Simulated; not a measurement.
# CrSn3O12Ba4, PBE: a self-consistent calculation at fixed positions

Program: an electronic-structure code (development build), plane waves with its own PAW datasets. The cell is a crystal's, with a point defect. It was generated, and needn't be a real material.

## Input

Lengths are in Å, energies in eV and positions fractional. Keys for the starting density, mixing and convergence are left out.

```yaml
crystal:
  lattice:
    - [4.12855609, 4.12855609, 0.0]
    - [-4.12855609, 4.12855609, 0.0]
    - [0.0, 0.0, 8.25711218]
  atoms:
    - { symbol: Cr, position: [0.0, 0.0, 0.0], spin: -1.02 }
    - { symbol: Sn, position: [0.0, 0.0, 0.5] }
    - { symbol: Sn, position: [0.5, 0.5, 0.0] }
    - { symbol: Sn, position: [0.5, 0.5, 0.5] }
    - { symbol: O, position: [0.25, 0.75, 0.0] }
    - { symbol: O, position: [0.25, 0.75, 0.5] }
    - { symbol: O, position: [0.75, 0.25, 0.0] }
    - { symbol: O, position: [0.75, 0.25, 0.5] }
    - { symbol: O, position: [0.25, 0.25, 0.0] }
    - { symbol: O, position: [0.25, 0.25, 0.5] }
    - { symbol: O, position: [0.75, 0.75, 0.0] }
    - { symbol: O, position: [0.75, 0.75, 0.5] }
    - { symbol: O, position: [0.0, 0.0, 0.25] }
    - { symbol: O, position: [0.0, 0.0, 0.75] }
    - { symbol: O, position: [0.5, 0.5, 0.25] }
    - { symbol: O, position: [0.5, 0.5, 0.75] }
    - { symbol: Ba, position: [0.5, 0.0, 0.25] }
    - { symbol: Ba, position: [0.5, 0.0, 0.75] }
    - { symbol: Ba, position: [0.0, 0.5, 0.25] }
    - { symbol: Ba, position: [0.0, 0.5, 0.75] }
kpoints:
  mp_grid: { grid: [3, 3, 2], shift: [0.0, 0.0, 0.5] }
magnetization:
  spin_polarized: true
scf:
  occupations: { method: gaussian, width: 0.0157 }
hamiltonian:
  pseudopotentials: { kind: paw }
  xc: pbe
basis:
  ecutwfc: 420
total_charge: -2
```

## Result

- Free energy: -52047.6551 eV per cell, -2602.3828 eV per atom (its zero depends on the PAW datasets)
- Valence electrons: 170
- Spin: collinear
- Total spin moment of the cell: about -3.8 μB

Electrons near each atom are the smooth valence density's integral over a sphere (radii in Å: Cr 1.40, Sn 1.40, O 0.95, Ba 1.40). The spheres may overlap, only waves up to 11 Å⁻¹ are summed, and the values aren't ionic charges. The spin moments are the program's own, from other spheres that don't overlap.

| Atom | Electrons | Spin moment, μB |
|---|---|---|
| Cr 1 | 13.66 | -2.70 |
| Sn 2 | 12.87 | -0.03 |
| Sn 3 | 12.87 | -0.03 |
| Sn 4 | 12.87 | -0.03 |
| O 5 | 5.70 | -0.02 |
| O 6 | 5.75 | -0.02 |
| O 7 | 5.70 | -0.02 |
| O 8 | 5.75 | -0.02 |
| O 9 | 5.70 | -0.02 |
| O 10 | 5.75 | -0.02 |
| O 11 | 5.70 | -0.02 |
| O 12 | 5.75 | -0.02 |
| O 13 | 5.71 | -0.02 |
| O 14 | 5.71 | -0.02 |
| O 15 | 5.76 | -0.02 |
| O 16 | 5.76 | -0.02 |
| Ba 17 | 7.44 | 0.00 |
| Ba 18 | 7.44 | 0.00 |
| Ba 19 | 7.44 | 0.00 |
| Ba 20 | 7.44 | 0.00 |

Long-wave Fourier components of the smooth valence density, as its integral over the cell times exp(-iG·r), in electrons:

| h k l | d, Å | Re | Im |
|---|---|---|---|
| 0 0 1 | 8.257 | 0.49 | 0.00 |
| 0 1 0 | 5.839 | 0.68 | 0.00 |
| 1 0 0 | 5.839 | 0.68 | 0.00 |
| 0 1 1 | 4.767 | 0.81 | 0.00 |
| 0 1 -1 | 4.767 | 0.81 | 0.00 |
| 1 0 1 | 4.767 | 0.81 | 0.00 |
| 1 0 -1 | 4.767 | 0.81 | 0.00 |
| 0 0 2 | 4.129 | 40.4 | 0.00 |
| 1 1 0 | 4.129 | 40.4 | 0.00 |
| 1 -1 0 | 4.129 | 40.4 | 0.00 |
| 1 1 1 | 3.693 | 1.06 | 0.00 |
| 1 1 -1 | 3.693 | 1.06 | 0.00 |
| 1 -1 1 | 3.693 | 1.06 | 0.00 |
| 1 -1 -1 | 3.693 | 1.06 | 0.00 |

This state isn't known to be the ground state.
